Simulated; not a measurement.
# TmF3Rb, r2SCAN +U with spin-orbit coupling: a self-consistent calculation at fixed positions

Program: an electronic-structure code (development build), plane waves with its own PAW datasets. The cell is a known structure type with other elements put in, at an estimated volume. It was generated, and needn't be a real material.

## Input

Lengths are in Å, energies in eV and positions fractional. Keys for the starting density, mixing and convergence are left out.

```yaml
crystal:
  lattice:
    - [4.76961631, 0.0, 0.0]
    - [0.0, 4.76961631, 0.0]
    - [0.0, 0.0, 4.76961631]
  atoms:
    - { symbol: Tm, position: [0.0, 0.0, 0.0] }
    - { symbol: F, position: [0.5, 0.0, 0.0] }
    - { symbol: F, position: [0.0, 0.5, 0.0] }
    - { symbol: F, position: [0.0, 0.0, 0.5] }
    - { symbol: Rb, position: [0.5, 0.5, 0.5] }
kpoints:
  mp_grid: { grid: [4, 4, 4], shift: [0.5, 0.5, 0.5] }
magnetization:
  noncollinear: true
  spin_orbit: true
scf:
  occupations: { method: fermi_dirac, width: 0.0956 }
hamiltonian:
  pseudopotentials: { kind: paw_fr }
  xc: r2scan
  hubbard:
    projectors: all-electron-ortho-atomic
    sites: [{ species: Tm, l: f, u_eff: 3.02 }]
basis:
  ecutwfc: 500
```

## Result

- Free energy: -18610.4266 eV per cell, -3722.0853 eV per atom (its zero depends on the PAW datasets)
- Energy extrapolated to zero smearing: -18610.3580 eV per cell
- Valence electrons: 53
- k-points at the start of the run: 32 (the crystal's symmetry wasn't imposed)
- Spin: spinor wavefunctions, with every site's spin moment under 0.01 μB

Electrons near each atom are the smooth valence density's integral over a sphere (radii in Å: Tm 1.40, F 0.96, Rb 1.40). The spheres may overlap, only waves up to 11 Å⁻¹ are summed, and the values aren't ionic charges.

| Atom | Electrons |
|---|---|
| Tm 1 | 20.82 |
| F 2 | 6.71 |
| F 3 | 6.71 |
| F 4 | 6.71 |
| Rb 5 | 7.39 |

Eigenvalues of the Hubbard occupation matrices (spin and orbital together):

- Tm 1 4f: 0.40 0.40 1.00 1.00 1.00 1.00 1.00 1.00 1.00 1.00 1.00 1.00 1.00 1.00

Long-wave Fourier components of the smooth valence density, as its integral over the cell times exp(-iG·r), in electrons:

| h k l | d, Å | Re | Im |
|---|---|---|---|
| 0 0 1 | 4.770 | 19.4 | 0.00 |
| 0 1 0 | 4.770 | 19.4 | 0.00 |
| 1 0 0 | 4.770 | 19.4 | 0.00 |
| 0 1 1 | 3.373 | 15.7 | 0.00 |
| 0 1 -1 | 3.373 | 15.7 | 0.00 |
| 1 0 1 | 3.373 | 15.7 | 0.00 |
| 1 0 -1 | 3.373 | 15.7 | 0.00 |
| 1 1 0 | 3.373 | 15.7 | 0.00 |
| 1 -1 0 | 3.373 | 15.7 | 0.00 |
| 1 1 1 | 2.754 | -4.42 | 0.00 |
| 1 1 -1 | 2.754 | -4.42 | 0.00 |
| 1 -1 1 | 2.754 | -4.42 | 0.00 |
| 1 -1 -1 | 2.754 | -4.42 | 0.00 |
| 0 0 2 | 2.385 | 30.9 | 0.00 |

A later search on this cell and these settings reached a state 219 meV per atom lower, so the state above isn't the ground state. An open f shell has many self-consistent states, and a run often ends in a higher one.
